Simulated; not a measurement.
# Pr2H2Ni5, a composed functional: a self-consistent calculation at fixed positions

Program: an electronic-structure code (development build), plane waves with its own PAW datasets. The cell is a stack of two films. It was generated, and needn't be a real material.

## Input

Lengths are in Å, energies in eV and positions fractional. Keys for the starting density, mixing and convergence are left out.

```yaml
crystal:
  lattice:
    - [5.276003, 0.01695, -0.004717]
    - [-0.012753, -3.942156, 0.013571]
    - [-0.006355, -0.024301, 7.070884]
  atoms:
    - { symbol: Pr, position: [0.584328, 0.56796, 0.14176] }
    - { symbol: H, position: [0.82938, 0.046878, 0.151227] }
    - { symbol: H, position: [0.331214, 0.049482, 0.13988] }
    - { symbol: Ni, position: [0.301176, 0.64136, 0.731277] }
    - { symbol: Ni, position: [0.056551, 0.651592, 0.433218] }
    - { symbol: Ni, position: [0.799255, 0.649794, 0.72545] }
    - { symbol: Ni, position: [0.049025, 0.141911, 0.634433] }
    - { symbol: Ni, position: [0.54197, 0.13763, 0.824309] }
    - { symbol: Pr, position: [0.549165, 0.143824, 0.443503] }
kpoints:
  mp_grid: { grid: [4, 5, 3], shift: [0.0, 0.5, 0.5] }
magnetization:
  spin_polarized: false
scf:
  occupations: { method: fermi_dirac }
  lower_state_search: "off"
hamiltonian:
  pseudopotentials: { kind: paw }
  xc: { exchange: { rpw86: 0.66, rpbe: 0.34 }, correlation: pbe }
basis:
  ecutwfc: 420
```

## Result

- Free energy: -43281.4420 eV per cell, -4809.0491 eV per atom (its zero depends on the PAW datasets)
- Energy extrapolated to zero smearing: -43281.0223 eV per cell
- Valence electrons: 118
- k-points at the start of the run: 31
- Spin: not polarised

Electrons near each atom are the smooth valence density's integral over a sphere (radii in Å: Pr 1.40, H 0.66, Ni 1.38). The spheres may overlap, only waves up to 11 Å⁻¹ are summed, and the values aren't ionic charges.

| Atom | Electrons |
|---|---|
| Pr 1 | 10.58 |
| H 2 | 0.62 |
| H 3 | 0.62 |
| Ni 4 | 17.62 |
| Ni 5 | 17.46 |
| Ni 6 | 17.62 |
| Ni 7 | 17.65 |
| Ni 8 | 17.61 |
| Pr 9 | 10.65 |

Long-wave Fourier components of the smooth valence density, as its integral over the cell times exp(-iG·r), in electrons:

| h k l | d, Å | Re | Im |
|---|---|---|---|
| 0 0 1 | 7.071 | -26.0 | 40.9 |
| 1 0 0 | 5.276 | -2.47 | 1.44 |
| 1 0 -1 | 4.232 | -28.9 | 9.73 |
| 1 0 1 | 4.225 | -25.2 | 9.27 |
| 0 1 0 | 3.942 | -8.45 | 9.51 |
| 0 0 2 | 3.535 | -25.5 | -3.46 |
| 0 1 1 | 3.453 | 1.80 | -1.88 |
| 0 1 -1 | 3.433 | 1.43 | -8.20 |
| 1 -1 0 | 3.168 | -9.53 | -11.6 |
| 1 1 0 | 3.148 | -3.23 | 14.3 |
| 1 0 -2 | 2.939 | 13.1 | 8.75 |
| 1 0 2 | 2.935 | 11.2 | -16.8 |
| 1 -1 -1 | 2.898 | 8.63 | 0.25 |
| 1 -1 1 | 2.884 | 0.92 | 2.40 |

This state isn't known to be the ground state.
